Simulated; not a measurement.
# CoC2N2S2, r2SCAN: a self-consistent calculation at fixed positions

Program: an electronic-structure code (development build), plane waves with its own PAW datasets. The cell matches entry 4330304 of the Crystallography Open Database, at 1.038 times its volume per atom.

## Input

Lengths are in Å, energies in eV and positions fractional. Keys for the starting density, mixing and convergence are left out.

```yaml
crystal:
  lattice:
    - [5.36344904, 1.8855465, 0.0]
    - [5.36344904, -1.8855465, 0.0]
    - [1.70612539, 0.0, -6.00451784]
  atoms:
    - { symbol: Co, position: [0.0, 0.0, 0.0], spin: -0.77 }
    - { symbol: C, position: [0.76443, 0.76443, 0.78138] }
    - { symbol: C, position: [0.23557, 0.23557, 0.21862] }
    - { symbol: "N", position: [0.86195, 0.86195, 0.82706] }
    - { symbol: "N", position: [0.13805, 0.13805, 0.17294] }
    - { symbol: S, position: [0.61852, 0.61852, 0.73194] }
    - { symbol: S, position: [0.38148, 0.38148, 0.26806] }
kpoints:
  mp_grid: { grid: [5, 5, 3], shift: [0.5, 0.5, 0.5] }
magnetization:
  spin_polarized: true
scf:
  occupations: { method: fermi_dirac }
hamiltonian:
  pseudopotentials: { kind: paw }
  xc: r2scan
basis:
  ecutwfc: 500
```

## Result

- Free energy: -8215.0437 eV per cell, -1173.5777 eV per atom (its zero depends on the PAW datasets)
- Valence electrons: 47
- Spin: collinear
- Total spin moment of the cell: about -3.0 μB

Electrons near each atom are the smooth valence density's integral over a sphere (radii in Å: Co 1.39, C 1.06, N 1.02, S 1.32). The spheres may overlap, only waves up to 11 Å⁻¹ are summed, and the values aren't ionic charges. The spin moments are the program's own, from other spheres that don't overlap.

| Atom | Electrons | Spin moment, μB |
|---|---|---|
| Co 1 | 16.16 | -2.47 |
| C 2 | 4.84 | 0.00 |
| C 3 | 4.84 | 0.00 |
| N 4 | 5.38 | -0.03 |
| N 5 | 5.38 | -0.03 |
| S 6 | 5.61 | -0.05 |
| S 7 | 5.61 | -0.05 |

Long-wave Fourier components of the smooth valence density, as its integral over the cell times exp(-iG·r), in electrons:

| h k l | d, Å | Re | Im |
|---|---|---|---|
| 0 0 1 | 6.005 | 19.9 | 0.00 |
| 1 1 0 | 5.159 | 7.96 | 0.00 |
| 1 1 1 | 4.581 | 12.4 | 0.00 |
| 0 1 0 | 3.542 | 14.0 | 0.00 |
| 1 0 0 | 3.542 | 14.0 | 0.00 |
| 1 1 -1 | 3.472 | 12.7 | 0.00 |
| 0 1 1 | 3.184 | 2.31 | 0.00 |
| 1 0 1 | 3.184 | 2.31 | 0.00 |
| 0 0 2 | 3.002 | -0.31 | 0.00 |
| 1 1 2 | 2.972 | 9.72 | 0.00 |
| 0 1 -1 | 2.933 | 26.7 | 0.00 |
| 1 0 -1 | 2.933 | 26.7 | 0.00 |
| 2 2 1 | 2.647 | 13.9 | 0.00 |
| 2 2 0 | 2.580 | 5.21 | 0.00 |

This state isn't known to be the ground state.
